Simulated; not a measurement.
# Os, PBEsol +U with spin-orbit coupling: a self-consistent calculation at fixed positions

Program: an electronic-structure code (development build), plane waves with its own PAW datasets. The cell is a known structure type with other elements put in, at an estimated volume. It was generated, and needn't be a real material.

## Input

Lengths are in Å, energies in eV and positions fractional. Keys for the starting density, mixing and convergence are left out.

```yaml
crystal:
  lattice:
    - [0.0, 1.942968, 1.942968]
    - [1.942968, 0.0, 1.942968]
    - [1.942968, 1.942968, 0.0]
  atoms:
    - { symbol: Os, position: [0.0, 0.0, 0.0] }
kpoints:
  mp_grid: { grid: [8, 8, 8], shift: [0.0, 0.0, 0.0] }
magnetization:
  noncollinear: true
  spin_orbit: true
scf:
  occupations: { method: fermi_dirac }
hamiltonian:
  pseudopotentials: { kind: paw_fr }
  xc: pbesol
  hubbard:
    projectors: all-electron-ortho-atomic
    sites: [{ species: Os, l: d, u: 7.05, j: 0.63 }]
basis:
  ecutwfc: 420
```

## Result

- Free energy: -11272.9826 eV per cell, -11272.9826 eV per atom (its zero depends on the PAW datasets)
- Energy extrapolated to zero smearing: -11272.9688 eV per cell
- Valence electrons: 16
- k-points at the start of the run: 260 (the crystal's symmetry wasn't imposed)
- Spin: spinor wavefunctions, with every site's spin moment under 0.01 μB

Electrons near each atom are the smooth valence density's integral over a sphere (radii in Å: Os 1.40). The spheres may overlap, only waves up to 11 Å⁻¹ are summed, and the values aren't ionic charges.

| Atom | Electrons |
|---|---|
| Os 1 | 15.05 |

Eigenvalues of the Hubbard occupation matrices (spin and orbital together):

- Os 1 5d: 0.49 0.49 0.63 0.63 0.70 0.70 0.83 0.83 0.84 0.84

Long-wave Fourier components of the smooth valence density, as its integral over the cell times exp(-iG·r), in electrons:

| h k l | d, Å | Re | Im |
|---|---|---|---|
| 0 1 0 | 2.244 | 6.19 | 0.00 |
| 1 0 0 | 2.244 | 6.20 | 0.00 |
| 0 0 1 | 2.244 | 6.19 | 0.00 |
| 1 1 1 | 2.244 | 6.19 | 0.00 |
| 0 1 1 | 1.943 | 4.81 | 0.00 |
| 1 0 1 | 1.943 | 4.81 | 0.00 |
| 1 1 0 | 1.943 | 4.81 | 0.00 |
| 0 1 -1 | 1.374 | 1.93 | 0.00 |
| 1 0 -1 | 1.374 | 1.96 | 0.00 |
| 1 -1 0 | 1.374 | 1.96 | 0.00 |
| 1 2 1 | 1.374 | 1.93 | 0.00 |
| 2 1 1 | 1.374 | 1.96 | 0.00 |
| 1 1 2 | 1.374 | 1.93 | 0.00 |
| 0 2 1 | 1.172 | 0.96 | 0.00 |

A later search on this cell and these settings reached a lower state, so the state above isn't the ground state.
